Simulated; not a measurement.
# Zr6Bi6, PBE: a self-consistent calculation at fixed positions

Program: an electronic-structure code (development build), plane waves with its own PAW datasets. The cell is disordered. It was generated, and needn't be a real material.

## Input

Lengths are in Å, energies in eV and positions fractional. Keys for the starting density, mixing and convergence are left out.

```yaml
crystal:
  lattice:
    - [6.605302, 1.103461, -0.924141]
    - [-0.385585, 6.632084, -1.578054]
    - [0.520913, 0.266368, 6.943314]
  atoms:
    - { symbol: Zr, position: [0.973648, 0.051156, 0.614543] }
    - { symbol: Zr, position: [0.500936, 0.545866, 0.700939] }
    - { symbol: Zr, position: [0.349171, 0.627493, 0.171995] }
    - { symbol: Zr, position: [0.325786, 0.9748, 0.918836] }
    - { symbol: Zr, position: [0.065799, 0.576599, 0.509897] }
    - { symbol: Zr, position: [0.889246, 0.81603, 0.935391] }
    - { symbol: Bi, position: [0.660877, 0.216746, 0.912885] }
    - { symbol: Bi, position: [0.660466, 0.269656, 0.340993] }
    - { symbol: Bi, position: [0.069042, 0.170219, 0.251227] }
    - { symbol: Bi, position: [0.394003, 0.057672, 0.499309] }
    - { symbol: Bi, position: [0.023885, 0.388713, 0.948444] }
    - { symbol: Bi, position: [0.724738, 0.802768, 0.319313] }
kpoints:
  mp_grid: { grid: [3, 3, 3], shift: [0.5, 0.0, 0.0] }
magnetization:
  spin_polarized: false
scf:
  occupations: { method: fermi_dirac }
  lower_state_search: "off"
hamiltonian:
  pseudopotentials: { kind: paw }
  xc: pbe
basis:
  ecutwfc: 420
```

## Result

- Free energy: -99476.1716 eV per cell, -8289.6810 eV per atom (its zero depends on the PAW datasets)
- Energy extrapolated to zero smearing: -99475.9561 eV per cell
- Valence electrons: 162
- k-points at the start of the run: 14
- Spin: not polarised

Electrons near each atom are the smooth valence density's integral over a sphere (radii in Å: Zr 1.40, Bi 1.40). The spheres may overlap, only waves up to 11 Å⁻¹ are summed, and the values aren't ionic charges.

| Atom | Electrons |
|---|---|
| Zr 1 | 10.15 |
| Zr 2 | 9.91 |
| Zr 3 | 9.90 |
| Zr 4 | 10.01 |
| Zr 5 | 9.95 |
| Zr 6 | 9.98 |
| Bi 7 | 13.13 |
| Bi 8 | 13.05 |
| Bi 9 | 13.19 |
| Bi 10 | 13.05 |
| Bi 11 | 13.07 |
| Bi 12 | 13.06 |

Long-wave Fourier components of the smooth valence density, as its integral over the cell times exp(-iG·r), in electrons:

| h k l | d, Å | Re | Im |
|---|---|---|---|
| 0 0 1 | 6.827 | -0.05 | -7.56 |
| 1 0 0 | 6.695 | 5.01 | 6.11 |
| 0 1 0 | 6.640 | 11.7 | -14.7 |
| 0 1 -1 | 5.295 | -5.09 | -0.78 |
| 1 1 0 | 5.044 | 2.83 | -1.67 |
| 1 0 -1 | 4.857 | 3.22 | 1.08 |
| 1 0 1 | 4.707 | 10.2 | 1.16 |
| 1 -1 0 | 4.442 | -4.87 | 3.23 |
| 1 1 -1 | 4.431 | 6.34 | -7.97 |
| 0 1 1 | 4.361 | -6.11 | -2.90 |
| 1 -1 1 | 3.921 | 4.13 | 2.49 |
| 1 1 1 | 3.764 | 0.52 | 2.16 |
| 1 -1 -1 | 3.553 | -16.4 | 9.75 |
| 0 0 2 | 3.414 | 8.28 | 22.4 |

This state isn't known to be the ground state.
